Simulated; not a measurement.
# I4Bi4Be, PBE: a self-consistent calculation at fixed positions

Program: an electronic-structure code (development build), plane waves with its own PAW datasets. The cell is a crystal's, with a point defect. It was generated, and needn't be a real material.

## Input

Lengths are in Å, energies in eV and positions fractional. Keys for the starting density, mixing and convergence are left out.

```yaml
crystal:
  lattice:
    - [-0.013891, 4.503628, 0.041901]
    - [7.21808, -2.274369, -0.039139]
    - [3.25323, -0.104557, -10.032782]
  atoms:
    - { symbol: I, position: [0.85252, 0.70107, 0.623256] }
    - { symbol: I, position: [0.135205, 0.292761, 0.388963] }
    - { symbol: Bi, position: [0.156572, 0.387785, 0.712259] }
    - { symbol: Bi, position: [0.834241, 0.602078, 0.280309] }
    - { symbol: Bi, position: [0.824704, 0.64571, 0.996282] }
    - { symbol: Bi, position: [0.18494, 0.36026, 0.022036] }
    - { symbol: I, position: [0.512668, 0.070295, 0.793309] }
    - { symbol: I, position: [0.492513, 0.927745, 0.21804] }
    - { symbol: Be, position: [0.02928, 0.02279, 0.920769] }
kpoints:
  mp_grid: { grid: [4, 3, 2], shift: [0.0, 0.0, 0.0] }
magnetization:
  spin_polarized: false
scf:
  occupations: { method: fermi_dirac }
  lower_state_search: "off"
hamiltonian:
  pseudopotentials: { kind: paw }
  xc: pbe
basis:
  ecutwfc: 420
```

## Result

- Free energy: -79730.1343 eV per cell, -8858.9038 eV per atom (its zero depends on the PAW datasets)
- Energy extrapolated to zero smearing: -79730.0571 eV per cell
- Valence electrons: 130
- k-points at the start of the run: 14
- Spin: not polarised

Electrons near each atom are the smooth valence density's integral over a sphere (radii in Å: I 1.40, Bi 1.40, Be 1.31). The spheres may overlap, only waves up to 11 Å⁻¹ are summed, and the values aren't ionic charges.

| Atom | Electrons |
|---|---|
| I 1 | 15.06 |
| I 2 | 15.07 |
| Bi 3 | 12.72 |
| Bi 4 | 12.71 |
| Bi 5 | 12.93 |
| Bi 6 | 12.80 |
| I 7 | 15.12 |
| I 8 | 15.05 |
| Be 9 | 1.58 |

Long-wave Fourier components of the smooth valence density, as its integral over the cell times exp(-iG·r), in electrons:

| h k l | d, Å | Re | Im |
|---|---|---|---|
| 0 0 1 | 10.023 | 7.17 | -0.30 |
| 0 1 0 | 6.854 | -16.1 | -0.49 |
| 0 1 1 | 6.713 | 9.59 | 2.55 |
| 0 0 2 | 5.012 | -19.2 | -1.02 |
| 0 1 -1 | 4.982 | -4.37 | -0.06 |
| 0 1 2 | 4.822 | 3.02 | 3.50 |
| 1 -1 0 | 4.278 | 3.56 | 0.68 |
| 1 0 0 | 4.278 | 11.8 | 0.89 |
| 1 -1 -1 | 4.109 | -11.2 | -2.33 |
| 1 0 1 | 4.052 | -9.38 | 0.88 |
| 1 0 -1 | 3.827 | -10.8 | -0.39 |
| 1 -1 1 | 3.781 | -1.71 | -0.93 |
| 0 2 1 | 3.604 | 23.6 | -1.76 |
| 0 1 -2 | 3.553 | -36.4 | -5.70 |

This state isn't known to be the ground state.
